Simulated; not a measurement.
# C2H4Cl2F2, LDA: a self-consistent calculation at fixed positions

Program: an electronic-structure code (development build), plane waves with its own PAW datasets. The cell is a slab in vacuum. It was generated, and needn't be a real material.

## Input

Lengths are in Å, energies in eV and positions fractional. Keys for the starting density, mixing and convergence are left out.

```yaml
crystal:
  lattice:
    - [4.891401, 0.0, 0.0]
    - [-0.046237, -4.084165, 0.0]
    - [0.0, 0.0, 21.54919227]
  atoms:
    - { symbol: C, position: [0.075517, 0.824439, 0.55751661] }
    - { symbol: C, position: [0.525673, 0.363546, 0.44521843] }
    - { symbol: H, position: [0.026646, 0.582925, 0.5426289] }
    - { symbol: H, position: [0.569715, 0.09892, 0.45674239] }
    - { symbol: H, position: [0.247759, 0.861007, 0.57880082] }
    - { symbol: H, position: [0.327291, 0.386879, 0.425083] }
    - { symbol: Cl, position: [0.81915, 0.961753, 0.60555366] }
    - { symbol: Cl, position: [0.776425, 0.501815, 0.39444634] }
    - { symbol: F, position: [0.037355, 0.036784, 0.50599703] }
    - { symbol: F, position: [0.525276, 0.498879, 0.49508004] }
kpoints:
  mp_grid: { grid: [4, 5, 1], shift: [0.5, 0.0, 0.0] }
magnetization:
  spin_polarized: false
scf:
  occupations: { method: fermi_dirac }
hamiltonian:
  pseudopotentials: { kind: paw }
  xc: lda
efield:
  axis: 3
  dipole_correction: true
  amplitude: -0.239
basis:
  ecutwfc: 420
```

## Result

- Free energy: -4222.5549 eV per cell, -422.2555 eV per atom (its zero depends on the PAW datasets)
- Energy extrapolated to zero smearing: -4222.5549 eV per cell
- Valence electrons: 40
- k-points at the start of the run: 10
- Spin: not polarised

Electrons near each atom are the smooth valence density's integral over a sphere (radii in Å: C 1.06, H 0.66, Cl 1.28, F 0.96). The spheres may overlap, only waves up to 11 Å⁻¹ are summed, and the values aren't ionic charges.

| Atom | Electrons |
|---|---|
| C 1 | 4.80 |
| C 2 | 5.57 |
| H 3 | 0.90 |
| H 4 | 0.83 |
| H 5 | 1.04 |
| H 6 | 0.90 |
| Cl 7 | 6.40 |
| Cl 8 | 6.38 |
| F 9 | 6.76 |
| F 10 | 7.03 |

Long-wave Fourier components of the smooth valence density, as its integral over the cell times exp(-iG·r), in electrons:

| h k l | d, Å | Re | Im |
|---|---|---|---|
| 0 0 1 | 21.549 | -35.9 | 0.13 |
| 0 0 2 | 10.775 | 25.4 | -0.19 |
| 0 0 3 | 7.183 | -13.2 | 0.17 |
| 0 0 4 | 5.387 | 4.09 | -0.10 |
| 1 0 0 | 4.891 | 2.48 | 7.53 |
| 1 0 1 | 4.770 | -0.62 | -1.57 |
| 1 0 -1 | 4.770 | -3.00 | -9.40 |
| 1 0 2 | 4.454 | -1.91 | -6.34 |
| 1 0 -2 | 4.454 | 2.27 | 7.38 |
| 0 0 5 | 4.310 | -0.37 | 0.03 |
| 0 1 0 | 4.084 | -0.95 | 0.13 |
| 1 0 3 | 4.043 | 4.04 | 12.9 |
| 1 0 -3 | 4.043 | -1.01 | -3.71 |
| 0 1 1 | 4.013 | -2.09 | 7.45 |

This state isn't known to be the ground state.
